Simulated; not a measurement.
# Ba6Pb2O2, PBE: a self-consistent calculation at fixed positions

Program: an electronic-structure code (development build), plane waves with its own PAW datasets. The cell is strained, with displaced atoms. It was generated, and needn't be a real material.

## Input

Lengths are in Å, energies in eV and positions fractional. Keys for the starting density, mixing and convergence are left out.

```yaml
crystal:
  lattice:
    - [-0.004316, 7.530817, -0.023438]
    - [7.559119, -0.004316, -0.007665]
    - [3.782822, 3.779824, -5.375889]
  atoms:
    - { symbol: Ba, position: [0.248043, 0.243877, 0.493141] }
    - { symbol: Ba, position: [0.796472, 0.790594, 0.459219] }
    - { symbol: Ba, position: [0.239091, 0.242649, 0.996727] }
    - { symbol: Ba, position: [0.250363, 0.759234, 0.006299] }
    - { symbol: Ba, position: [0.726028, 0.726151, 0.07513] }
    - { symbol: Ba, position: [0.766513, 0.215807, 0.979037] }
    - { symbol: Pb, position: [0.1995, 0.782287, 0.519088] }
    - { symbol: Pb, position: [0.759076, 0.286559, 0.476543] }
    - { symbol: O, position: [0.975045, 0.973993, 0.019736] }
    - { symbol: O, position: [0.480988, 0.498497, 0.990346] }
kpoints:
  mp_grid: { grid: [3, 3, 4], shift: [0.5, 0.0, 0.5] }
magnetization:
  spin_polarized: false
scf:
  occupations: { method: fermi_dirac }
  lower_state_search: "off"
hamiltonian:
  pseudopotentials: { kind: paw }
  xc: pbe
basis:
  ecutwfc: 420
```

## Result

- Free energy: -60651.9768 eV per cell, -6065.1977 eV per atom (its zero depends on the PAW datasets)
- Energy extrapolated to zero smearing: -60651.9551 eV per cell
- Valence electrons: 100
- k-points at the start of the run: 18
- Spin: not polarised

Electrons near each atom are the smooth valence density's integral over a sphere (radii in Å: Ba 1.40, Pb 1.40, O 0.95). The spheres may overlap, only waves up to 11 Å⁻¹ are summed, and the values aren't ionic charges.

| Atom | Electrons |
|---|---|
| Ba 1 | 7.43 |
| Ba 2 | 7.49 |
| Ba 3 | 7.44 |
| Ba 4 | 7.44 |
| Ba 5 | 7.49 |
| Ba 6 | 7.46 |
| Pb 7 | 12.15 |
| Pb 8 | 12.14 |
| O 9 | 5.74 |
| O 10 | 5.56 |

Long-wave Fourier components of the smooth valence density, as its integral over the cell times exp(-iG·r), in electrons:

| h k l | d, Å | Re | Im |
|---|---|---|---|
| 0 1 1 | 6.184 | 2.62 | 0.40 |
| 1 0 1 | 6.180 | 0.56 | -1.40 |
| 0 1 0 | 6.172 | 2.97 | 0.84 |
| 1 0 0 | 6.144 | 6.72 | 0.41 |
| 0 0 1 | 5.360 | 1.46 | -5.03 |
| 1 -1 0 | 5.338 | 3.90 | -5.57 |
| 1 1 1 | 5.332 | 1.41 | 3.73 |
| 1 1 2 | 3.791 | 19.7 | 3.33 |
| 1 -1 1 | 3.788 | 17.5 | 4.46 |
| 0 2 1 | 3.780 | 18.1 | -8.24 |
| 1 -1 -1 | 3.777 | 17.5 | 12.3 |
| 1 1 0 | 3.769 | 19.4 | 1.29 |
| 2 0 1 | 3.765 | 17.5 | 6.81 |
| 1 0 2 | 3.236 | 0.59 | -3.06 |

This state isn't known to be the ground state.
